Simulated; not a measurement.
# Ge2Zr2S2, PBE: a self-consistent calculation at fixed positions

Program: an electronic-structure code (development build), plane waves with its own PAW datasets. The cell matches entry 1538435 of the Crystallography Open Database, at 0.983 times its volume per atom.

## Input

Lengths are in Å, energies in eV and positions fractional. Keys for the starting density, mixing and convergence are left out.

```yaml
crystal:
  lattice:
    - [3.58877, 0.0, 0.0]
    - [0.0, 3.58877, 0.0]
    - [0.0, 0.0, 7.952952]
  atoms:
    - { symbol: Ge, position: [0.0, 0.0, 0.0] }
    - { symbol: Ge, position: [0.5, 0.5, 0.0] }
    - { symbol: Zr, position: [0.0, 0.5, 0.277] }
    - { symbol: Zr, position: [0.5, 0.0, 0.723] }
    - { symbol: S, position: [0.0, 0.5, 0.622] }
    - { symbol: S, position: [0.5, 0.0, 0.378] }
kpoints:
  mp_grid: { grid: [5, 5, 3], shift: [0.0, 0.0, 0.0] }
magnetization:
  spin_polarized: false
scf:
  occupations: { method: fermi_dirac }
  lower_state_search: "off"
hamiltonian:
  pseudopotentials: { kind: paw }
  xc: pbe
basis:
  ecutwfc: 420
```

## Result

- Free energy: -18768.6011 eV per cell, -3128.1002 eV per atom (its zero depends on the PAW datasets)
- Energy extrapolated to zero smearing: -18768.5642 eV per cell
- Valence electrons: 64
- k-points at the start of the run: 12
- Spin: not polarised

Electrons near each atom are the smooth valence density's integral over a sphere (radii in Å: Ge 1.40, Zr 1.40, S 1.32). The spheres may overlap, only waves up to 11 Å⁻¹ are summed, and the values aren't ionic charges.

| Atom | Electrons |
|---|---|
| Ge 1 | 13.36 |
| Ge 2 | 13.36 |
| Zr 3 | 10.06 |
| Zr 4 | 10.06 |
| S 5 | 5.49 |
| S 6 | 5.49 |

Long-wave Fourier components of the smooth valence density, as its integral over the cell times exp(-iG·r), in electrons:

| h k l | d, Å | Re | Im |
|---|---|---|---|
| 0 0 1 | 7.953 | 15.0 | 0.00 |
| 0 0 2 | 3.977 | 7.87 | 0.00 |
| 0 1 1 | 3.271 | 0.00 | 8.61 |
| 0 1 -1 | 3.271 | 0.00 | -8.61 |
| 1 0 1 | 3.271 | 0.00 | -8.61 |
| 1 0 -1 | 3.271 | 0.00 | 8.61 |
| 0 1 2 | 2.664 | 0.00 | 0.89 |
| 0 1 -2 | 2.664 | 0.00 | -0.89 |
| 1 0 2 | 2.664 | 0.00 | -0.89 |
| 1 0 -2 | 2.664 | 0.00 | 0.89 |
| 0 0 3 | 2.651 | 25.4 | 0.00 |
| 1 1 0 | 2.538 | 4.27 | 0.00 |
| 1 -1 0 | 2.538 | 4.27 | 0.00 |
| 1 1 1 | 2.418 | 20.8 | 0.00 |

This state isn't known to be the ground state.
